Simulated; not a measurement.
# TlCr2S2, LDA +U: a self-consistent calculation at fixed positions

Program: an electronic-structure code (development build), plane waves with its own PAW datasets. The cell is a known structure type with other elements put in, at an estimated volume. It was generated, and needn't be a real material.

## Input

Lengths are in Å, energies in eV and positions fractional. Keys for the starting density, mixing and convergence are left out.

```yaml
crystal:
  lattice:
    - [0.0, 3.768971, 0.0]
    - [3.768971, 0.0, 0.0]
    - [1.884486, 1.884486, -6.675154]
  atoms:
    - { symbol: Tl, position: [0.0, 0.0, 0.0] }
    - { symbol: Cr, position: [0.75, 0.25, 0.5], spin: 3.0 }
    - { symbol: Cr, position: [0.25, 0.75, 0.5], spin: 3.0 }
    - { symbol: S, position: [0.36, 0.36, 0.28] }
    - { symbol: S, position: [0.64, 0.64, 0.72] }
kpoints:
  mp_grid: { grid: [5, 5, 3], shift: [0.0, 0.0, 0.0] }
magnetization:
  spin_polarized: true
scf:
  occupations: { method: fermi_dirac }
hamiltonian:
  pseudopotentials: { kind: paw }
  xc: lda
  hubbard:
    projectors: all-electron-ortho-atomic
    sites:
      - { species: Cr, l: d, u_eff: 1.21 }
      - { species: S, l: p, u_eff: 0.0 }
    v: [{ species: [Cr, S], l: [d, p], v: 0.58, r_cut: 2.867 }]
basis:
  ecutwfc: 420
```

## Result

- Free energy: -19531.8332 eV per cell, -3906.3666 eV per atom (its zero depends on the PAW datasets)
- Energy extrapolated to zero smearing: -19531.7927 eV per cell
- Valence electrons: 53
- k-points at the start of the run: 38 (the crystal's symmetry wasn't imposed)
- Spin: collinear
- Total spin moment of the cell: about 0.0 μB

Electrons near each atom are the smooth valence density's integral over a sphere (radii in Å: Tl 1.40, Cr 1.40, S 1.32). The spheres may overlap, only waves up to 11 Å⁻¹ are summed, and the values aren't ionic charges. The spin moments are the program's own, from other spheres that don't overlap.

| Atom | Electrons | Spin moment, μB |
|---|---|---|
| Tl 1 | 11.17 | 0.00 |
| Cr 2 | 13.59 | -2.71 |
| Cr 3 | 13.59 | 2.71 |
| S 4 | 5.47 | 0.00 |
| S 5 | 5.47 | 0.00 |

Long-wave Fourier components of the smooth valence density, as its integral over the cell times exp(-iG·r), in electrons:

| h k l | d, Å | Re | Im |
|---|---|---|---|
| 0 0 1 | 6.675 | -16.2 | 0.00 |
| 0 1 1 | 3.627 | 3.87 | 0.00 |
| 1 0 1 | 3.627 | 3.87 | 0.00 |
| 0 1 0 | 3.627 | 3.87 | 0.00 |
| 1 0 0 | 3.627 | 3.87 | 0.00 |
| 0 0 2 | 3.338 | 22.1 | 0.00 |
| 0 1 2 | 2.876 | 10.8 | 0.00 |
| 1 0 2 | 2.876 | 10.8 | 0.00 |
| 0 1 -1 | 2.876 | 10.8 | 0.00 |
| 1 0 -1 | 2.876 | 10.8 | 0.00 |
| 1 -1 0 | 2.665 | -7.03 | 0.00 |
| 1 1 1 | 2.665 | -7.03 | 0.00 |
| 1 1 2 | 2.475 | 21.1 | 0.00 |
| 1 -1 1 | 2.475 | 21.1 | 0.00 |

This state isn't known to be the ground state.
